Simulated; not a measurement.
# TiHg, PBE with spin-orbit coupling: a self-consistent calculation at fixed positions

Program: an electronic-structure code (development build), plane waves with its own PAW datasets. The cell is a known structure type with other elements put in, at an estimated volume. It was generated, and needn't be a real material.

## Input

Lengths are in Å, energies in eV and positions fractional. Keys for the starting density, mixing and convergence are left out.

```yaml
crystal:
  lattice:
    - [0.0, 2.781479, 2.781479]
    - [2.781479, 0.0, 2.781479]
    - [2.781479, 2.781479, 0.0]
  atoms:
    - { symbol: Ti, position: [0.0, 0.0, 0.0] }
    - { symbol: Hg, position: [0.5, 0.5, 0.5] }
kpoints:
  mp_grid: { grid: [6, 6, 6], shift: [0.0, 0.0, 0.0] }
magnetization:
  noncollinear: true
  spin_orbit: true
scf:
  occupations: { method: fermi_dirac }
hamiltonian:
  pseudopotentials: { kind: paw_fr }
  xc: pbe
basis:
  ecutwfc: 420
```

## Result

- Free energy: -16353.2136 eV per cell, -8176.6068 eV per atom (its zero depends on the PAW datasets)
- Energy extrapolated to zero smearing: -16353.1546 eV per cell
- Valence electrons: 32
- k-points at the start of the run: 16
- Spin: spinor wavefunctions, with every site's spin moment under 0.01 μB

Electrons near each atom are the smooth valence density's integral over a sphere (radii in Å: Ti 1.40, Hg 1.40). The spheres may overlap, only waves up to 11 Å⁻¹ are summed, and the values aren't ionic charges.

| Atom | Electrons |
|---|---|
| Ti 1 | 10.67 |
| Hg 2 | 18.81 |

Long-wave Fourier components of the smooth valence density, as its integral over the cell times exp(-iG·r), in electrons:

| h k l | d, Å | Re | Im |
|---|---|---|---|
| 0 0 1 | 3.212 | -5.56 | 0.00 |
| 0 1 0 | 3.212 | -5.56 | 0.00 |
| 1 0 0 | 3.212 | -5.56 | 0.00 |
| 1 1 1 | 3.212 | -5.56 | 0.00 |
| 0 1 1 | 2.781 | 18.4 | 0.00 |
| 1 0 1 | 2.781 | 18.4 | 0.00 |
| 1 1 0 | 2.781 | 18.4 | 0.00 |
| 0 1 -1 | 1.967 | 12.2 | 0.00 |
| 1 0 -1 | 1.967 | 12.2 | 0.00 |
| 1 1 2 | 1.967 | 12.2 | 0.00 |
| 1 -1 0 | 1.967 | 12.2 | 0.00 |
| 1 2 1 | 1.967 | 12.2 | 0.00 |
| 2 1 1 | 1.967 | 12.2 | 0.00 |
| 0 1 2 | 1.677 | -1.76 | 0.00 |

This state isn't known to be the ground state.
